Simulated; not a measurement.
# BaF2, a composed functional: a self-consistent calculation at fixed positions

Program: an electronic-structure code (development build), plane waves with its own PAW datasets. The cell is strained, with displaced atoms. It was generated, and needn't be a real material.

## Input

Lengths are in Å, energies in eV and positions fractional. Keys for the starting density, mixing and convergence are left out.

```yaml
crystal:
  lattice:
    - [-0.028135, 3.184402, 3.193612]
    - [3.123753, 0.024914, 3.140563]
    - [3.165892, 3.173492, -0.017225]
  atoms:
    - { symbol: Ba, position: [0.068633, 0.947796, 0.944579] }
    - { symbol: F, position: [0.189563, 0.297306, 0.281676] }
    - { symbol: F, position: [0.648722, 0.745117, 0.864821] }
kpoints:
  mp_grid: { grid: [3, 3, 3], shift: [0, 0, 0] }
magnetization:
  spin_polarized: false
scf:
  occupations: { method: fermi_dirac, width: 0.1418 }
hamiltonian:
  pseudopotentials: { kind: paw }
  xc:
    exchange: hjs_pbesol
    correlation: pbesol
    exx: { coeff: 0.272, omega: 0.269 }
basis:
  ecutwfc: 420
```

## Result

The hybrid ran on the mesh above. Its free energy and density were then corrected to a 5×5×5 mesh, by adding the change that a PBEsol run showed between the two meshes.

- Free energy: -7504.2046 eV per cell, -2501.4015 eV per atom (its zero depends on the PAW datasets)
- Valence electrons: 24
- k-points at the start of the run: 14
- Spin: not polarised

Electrons near each atom are the smooth valence density's integral over a sphere (radii in Å: Ba 1.40, F 0.96). The spheres may overlap, only waves up to 11 Å⁻¹ are summed, and the values aren't ionic charges.

| Atom | Electrons |
|---|---|
| Ba 1 | 7.46 |
| F 2 | 6.75 |
| F 3 | 6.77 |

Long-wave Fourier components of the smooth valence density, as its integral over the cell times exp(-iG·r), in electrons:

| h k l | d, Å | Re | Im |
|---|---|---|---|
| 1 0 0 | 3.692 | 3.01 | -2.70 |
| 0 0 1 | 3.675 | 7.35 | 0.18 |
| 1 1 1 | 3.649 | 4.98 | 1.12 |
| 0 1 0 | 3.611 | 2.46 | 1.71 |
| 1 1 0 | 3.175 | -6.46 | -4.44 |
| 1 0 1 | 3.166 | -7.60 | -0.83 |
| 0 1 1 | 3.158 | -6.48 | 8.80 |
| 1 0 -1 | 2.264 | 5.99 | 5.76 |
| 2 1 1 | 2.255 | 9.82 | 3.39 |
| 1 1 2 | 2.241 | 8.85 | -3.63 |
| 1 -1 0 | 2.231 | 8.37 | 4.29 |
| 0 1 -1 | 2.229 | 9.36 | 2.57 |
| 1 2 1 | 2.215 | 9.85 | -1.06 |
| 2 1 0 | 1.930 | 2.67 | 2.04 |

This state isn't known to be the ground state.
